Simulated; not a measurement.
# Ni2As4, a composed functional: a self-consistent calculation at fixed positions

Program: an electronic-structure code (development build), plane waves with its own PAW datasets. The cell is a crystal's, with a point defect. It was generated, and needn't be a real material.

## Input

Lengths are in Å, energies in eV and positions fractional. Keys for the starting density, mixing and convergence are left out.

```yaml
crystal:
  lattice:
    - [4.753125, -0.033626, -0.034574]
    - [-0.040955, 5.798024, 0.011941]
    - [-0.025758, 0.007304, 3.65729]
  atoms:
    - { symbol: Ni, position: [0.000801, 0.991629, 0.993882] }
    - { symbol: As, position: [0.494991, 0.497977, 0.506598] }
    - { symbol: As, position: [0.201051, 0.367484, 0.996555] }
    - { symbol: As, position: [0.812426, 0.612715, 0.963096] }
    - { symbol: Ni, position: [0.7194, 0.135803, 0.485107] }
    - { symbol: As, position: [0.298617, 0.880596, 0.498908] }
kpoints:
  mp_grid: { grid: [4, 3, 5], shift: [0.5, 0.0, 0.5] }
magnetization:
  spin_polarized: false
scf:
  occupations: { method: fermi_dirac, width: 0.0195 }
  lower_state_search: "off"
hamiltonian:
  pseudopotentials: { kind: paw }
  xc: { exchange: b88, correlation: lyp }
basis:
  ecutwfc: 420
```

## Result

- Free energy: -31160.9504 eV per cell, -5193.4917 eV per atom (its zero depends on the PAW datasets)
- Energy extrapolated to zero smearing: -31160.9472 eV per cell
- Valence electrons: 96
- k-points at the start of the run: 30
- Spin: not polarised

Electrons near each atom are the smooth valence density's integral over a sphere (radii in Å: Ni 1.38, As 1.40). The spheres may overlap, only waves up to 11 Å⁻¹ are summed, and the values aren't ionic charges.

| Atom | Electrons |
|---|---|
| Ni 1 | 17.93 |
| As 2 | 14.59 |
| As 3 | 14.38 |
| As 4 | 14.36 |
| Ni 5 | 17.56 |
| As 6 | 14.14 |

Long-wave Fourier components of the smooth valence density, as the integral over the cell of the density times exp(-iG·r), in electrons:

| h k l | d, Å | Re | Im |
|---|---|---|---|
| 0 1 0 | 5.798 | 5.02 | -3.94 |
| 1 0 0 | 4.752 | 5.21 | 2.89 |
| 1 -1 0 | 3.701 | 12.6 | 0.24 |
| 0 0 1 | 3.657 | -0.19 | 2.40 |
| 1 1 0 | 3.650 | 19.6 | 2.34 |
| 0 1 1 | 3.099 | -9.31 | 0.46 |
| 0 1 -1 | 3.088 | -4.67 | 5.90 |
| 1 0 -1 | 2.918 | 36.3 | -5.37 |
| 0 2 0 | 2.899 | 22.7 | -1.71 |
| 1 0 1 | 2.878 | 34.6 | -2.76 |
| 1 -1 -1 | 2.619 | 27.3 | -5.98 |
| 1 1 -1 | 2.595 | -25.9 | 0.10 |
| 1 -1 1 | 2.584 | 31.9 | -0.62 |
| 1 1 1 | 2.573 | -22.4 | -3.74 |

This state isn't known to be the ground state. Spin polarisation was switched off, and a magnetic state may lie much lower.
